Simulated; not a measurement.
# Na2Cr2S4, r2SCAN: a self-consistent calculation at fixed positions

Program: an electronic-structure code (development build), plane waves with its own PAW datasets. The cell matches entry 9012108 of the Crystallography Open Database, at 1.000 times its volume per atom.

## Input

Lengths are in Å, energies in eV and positions fractional. Keys for the starting density, mixing and convergence are left out.

```yaml
crystal:
  lattice:
    - [1.77803819, -1.02655318, 12.90991423]
    - [-1.77803819, 1.02655318, 6.45495712]
    - [1.77803819, 3.07965954, 0.0]
  atoms:
    - { symbol: Na, position: [0.0, 0.5, 0.5] }
    - { symbol: Na, position: [0.5, 0.5, 0.0] }
    - { symbol: Cr, position: [0.0, 0.0, 0.0] }
    - { symbol: Cr, position: [0.5, 0.0, 0.5] }
    - { symbol: S, position: [0.2667, 0.2667, 0.0] }
    - { symbol: S, position: [0.7667, 0.2667, 0.5] }
    - { symbol: S, position: [0.2333, 0.7333, 0.5] }
    - { symbol: S, position: [0.7333, 0.7333, 0.0] }
kpoints:
  mp_grid: { grid: [3, 6, 5], shift: [0.0, 0.5, 0.5] }
magnetization:
  spin_polarized: true
scf:
  occupations: { method: fermi_dirac, width: 0.0641 }
hamiltonian:
  pseudopotentials: { kind: paw }
  xc: r2scan
basis:
  ecutwfc: 500
```

## Result

- Free energy: -13376.0710 eV per cell, -1672.0089 eV per atom (its zero depends on the PAW datasets)
- Energy extrapolated to zero smearing: -13376.0710 eV per cell
- Valence electrons: 70
- k-points at the start of the run: 27
- Spin: collinear
- Total spin moment of the cell: about 6.0 μB

Electrons near each atom are the smooth valence density's integral over a sphere (radii in Å: Na 1.40, Cr 1.40, S 1.32). The spheres may overlap, only waves up to 11 Å⁻¹ are summed, and the values aren't ionic charges. The spin moments are the program's own, from other spheres that don't overlap.

| Atom | Electrons | Spin moment, μB |
|---|---|---|
| Na 1 | 8.32 | 0.00 |
| Na 2 | 8.32 | 0.00 |
| Cr 3 | 13.33 | 2.80 |
| Cr 4 | 13.33 | 2.80 |
| S 5 | 5.48 | -0.06 |
| S 6 | 5.48 | -0.06 |
| S 7 | 5.48 | -0.06 |
| S 8 | 5.48 | -0.06 |

Long-wave Fourier components of the smooth valence density, as its integral over the cell times exp(-iG·r), in electrons:

| h k l | d, Å | Re | Im |
|---|---|---|---|
| 2 1 0 | 6.455 | 15.1 | 0.00 |
| 4 2 0 | 3.228 | 23.4 | 0.00 |
| 1 0 -1 | 3.041 | 4.30 | 0.00 |
| 1 0 1 | 3.041 | 4.30 | 0.00 |
| 0 1 0 | 3.041 | 4.30 | 0.00 |
| 1 1 1 | 2.935 | 21.5 | 0.00 |
| 1 1 -1 | 2.935 | 21.5 | 0.00 |
| 2 0 0 | 2.935 | 21.5 | 0.00 |
| 3 1 -1 | 2.599 | 36.6 | 0.00 |
| 3 1 1 | 2.599 | 36.6 | 0.00 |
| 2 2 0 | 2.599 | 36.6 | 0.00 |
| 3 2 1 | 2.410 | 0.58 | 0.00 |
| 3 2 -1 | 2.410 | 0.58 | 0.00 |
| 4 1 0 | 2.410 | 0.58 | 0.00 |

This state isn't known to be the ground state.
